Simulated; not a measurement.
# P2Ag2O8, PBE: a self-consistent calculation at fixed positions

Program: an electronic-structure code (development build), plane waves with its own PAW datasets. The cell is a slab in vacuum. It was generated, and needn't be a real material.

## Input

Lengths are in Å, energies in eV and positions fractional. Keys for the starting density, mixing and convergence are left out.

```yaml
crystal:
  lattice:
    - [6.675424, 0.0, 0.0]
    - [-0.066681, -4.522945, 0.0]
    - [0.0, 0.0, 21.2112555]
  atoms:
    - { symbol: P, position: [0.740452, 0.342728, 0.57056166] }
    - { symbol: P, position: [0.23095, 0.300419, 0.42943834] }
    - { symbol: Ag, position: [0.005069, 0.833682, 0.50328741] }
    - { symbol: Ag, position: [0.506225, 0.800883, 0.50444098] }
    - { symbol: O, position: [0.743694, 0.677517, 0.44780231] }
    - { symbol: O, position: [0.23034, 0.9251, 0.55669525] }
    - { symbol: O, position: [0.262223, 0.617145, 0.46190215] }
    - { symbol: O, position: [0.746657, 0.038869, 0.54815283] }
    - { symbol: O, position: [0.91623, 0.499615, 0.55399495] }
    - { symbol: O, position: [0.427895, 0.160319, 0.45787026] }
    - { symbol: O, position: [0.063914, 0.153792, 0.45097772] }
    - { symbol: O, position: [0.568824, 0.483695, 0.55533714] }
kpoints:
  mp_grid: { grid: [3, 4, 1], shift: [0.5, 0.5, 0.0] }
magnetization:
  spin_polarized: false
scf:
  occupations: { method: fermi_dirac }
hamiltonian:
  pseudopotentials: { kind: paw }
  xc: pbe
basis:
  ecutwfc: 420
```

## Result

- Free energy: -21214.3419 eV per cell, -1767.8618 eV per atom (its zero depends on the PAW datasets)
- Energy extrapolated to zero smearing: -21214.2534 eV per cell
- Valence electrons: 96
- k-points at the start of the run: 6
- Spin: not polarised

Electrons near each atom are the smooth valence density's integral over a sphere (radii in Å: P 1.39, Ag 1.40, O 0.95). The spheres may overlap, only waves up to 11 Å⁻¹ are summed, and the values aren't ionic charges.

| Atom | Electrons |
|---|---|
| P 1 | 10.52 |
| P 2 | 8.70 |
| Ag 3 | 18.78 |
| Ag 4 | 18.70 |
| O 5 | 5.39 |
| O 6 | 5.45 |
| O 7 | 5.81 |
| O 8 | 5.96 |
| O 9 | 6.05 |
| O 10 | 5.80 |
| O 11 | 6.12 |
| O 12 | 6.16 |

Long-wave Fourier components of the smooth valence density, as its integral over the cell times exp(-iG·r), in electrons:

| h k l | d, Å | Re | Im |
|---|---|---|---|
| 0 0 1 | 21.211 | -91.8 | 2.06 |
| 0 0 2 | 10.606 | 80.2 | -3.71 |
| 0 0 3 | 7.070 | -63.5 | 4.66 |
| 1 0 0 | 6.675 | 0.01 | 0.69 |
| 1 0 1 | 6.367 | -5.22 | -0.89 |
| 1 0 -1 | 6.367 | 5.35 | -0.20 |
| 1 0 2 | 5.649 | 9.26 | 0.69 |
| 1 0 -2 | 5.649 | -9.79 | -0.46 |
| 0 0 4 | 5.303 | 44.8 | -4.74 |
| 1 0 3 | 4.854 | -11.5 | -0.11 |
| 1 0 -3 | 4.854 | 12.6 | 1.15 |
| 0 1 0 | 4.523 | 8.92 | 22.8 |
| 0 1 1 | 4.423 | -10.4 | -23.5 |
| 0 1 -1 | 4.423 | -7.95 | -22.7 |

This state isn't known to be the ground state.
